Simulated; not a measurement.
# Ru2F6, PBEsol with spin-orbit coupling: a self-consistent calculation at fixed positions

Program: an electronic-structure code (development build), plane waves with its own PAW datasets. The cell is strained, with displaced atoms. It was generated, and needn't be a real material.

## Input

Lengths are in Å, energies in eV and positions fractional. Keys for the starting density, mixing and convergence are left out.

```yaml
crystal:
  lattice:
    - [-0.02904, -2.87028, 4.163638]
    - [2.326408, -1.542521, -4.099888]
    - [3.187432, 1.576728, 4.084925]
  atoms:
    - { symbol: Ru, position: [0.993345, 0.998159, 1.0e-05], spin: 2, spin_axis: [0.58853, 0.29113, 0.75424] }
    - { symbol: Ru, position: [0.490259, 0.495175, 0.497882], spin: -2, spin_axis: [0.58853, 0.29113, 0.75424] }
    - { symbol: F, position: [0.394396, 0.887061, 0.746671] }
    - { symbol: F, position: [0.089388, 0.236484, 0.756453] }
    - { symbol: F, position: [0.734605, 0.584659, 0.754276] }
    - { symbol: F, position: [0.60178, 0.100847, 0.245034] }
    - { symbol: F, position: [0.901016, 0.748556, 0.250203] }
    - { symbol: F, position: [0.253552, 0.394174, 0.238167] }
kpoints:
  mp_grid: { grid: [4, 5, 4], shift: [0.0, 0.5, 0.0] }
magnetization:
  noncollinear: true
  spin_orbit: true
scf:
  occupations: { method: fermi_dirac }
hamiltonian:
  pseudopotentials: { kind: paw_fr }
  xc: pbesol
basis:
  ecutwfc: 420
```

## Result

- Free energy: -16434.2970 eV per cell, -2054.2871 eV per atom (its zero depends on the PAW datasets)
- Energy extrapolated to zero smearing: -16434.2120 eV per cell
- Valence electrons: 74
- k-points at the start of the run: 80
- Spin: spinor wavefunctions
- Total spin moment of the cell: about (-1.6, -0.7, -0.5) μB

Electrons near each atom are the smooth valence density's integral over a sphere (radii in Å: Ru 1.40, F 0.96). The spheres may overlap, only waves up to 11 Å⁻¹ are summed, and the values aren't ionic charges. The spin moments are the program's own, under a smooth weight round each atom that overlaps its neighbours', so an atom can show some of a neighbour's spin and they needn't add up to the total.

| Atom | Electrons | Spin moment (x, y, z), μB |
|---|---|---|
| Ru 1 | 15.46 | -0.57, -0.26, -0.18 |
| Ru 2 | 15.33 | -0.54, -0.24, -0.17 |
| F 3 | 6.69 | -0.10, -0.04, -0.03 |
| F 4 | 6.74 | -0.13, -0.06, -0.04 |
| F 5 | 6.68 | -0.09, -0.04, -0.03 |
| F 6 | 6.70 | -0.10, -0.04, -0.03 |
| F 7 | 6.71 | -0.11, -0.05, -0.03 |
| F 8 | 6.71 | -0.11, -0.05, -0.03 |

Long-wave Fourier components of the smooth valence density, as its integral over the cell times exp(-iG·r), in electrons:

| h k l | d, Å | Re | Im |
|---|---|---|---|
| 0 0 1 | 4.649 | 0.94 | -0.15 |
| 1 0 0 | 4.163 | -0.33 | -0.05 |
| 1 -1 1 | 4.118 | 0.02 | 0.15 |
| 0 1 0 | 4.115 | -0.05 | -0.49 |
| 1 -1 0 | 3.732 | 24.5 | 0.65 |
| 1 0 1 | 3.695 | 24.1 | 0.89 |
| 0 1 -1 | 3.605 | 23.5 | -0.13 |
| 0 1 1 | 2.735 | 15.2 | -0.22 |
| 1 0 -1 | 2.724 | 15.7 | 0.73 |
| 1 -1 2 | 2.685 | 15.6 | 1.29 |
| 2 -1 1 | 2.528 | 1.14 | 1.19 |
| 1 1 0 | 2.487 | 3.42 | 0.12 |
| 1 -2 1 | 2.478 | 0.09 | 1.25 |
| 1 -1 -1 | 2.376 | 0.69 | 0.49 |

This state isn't known to be the ground state.
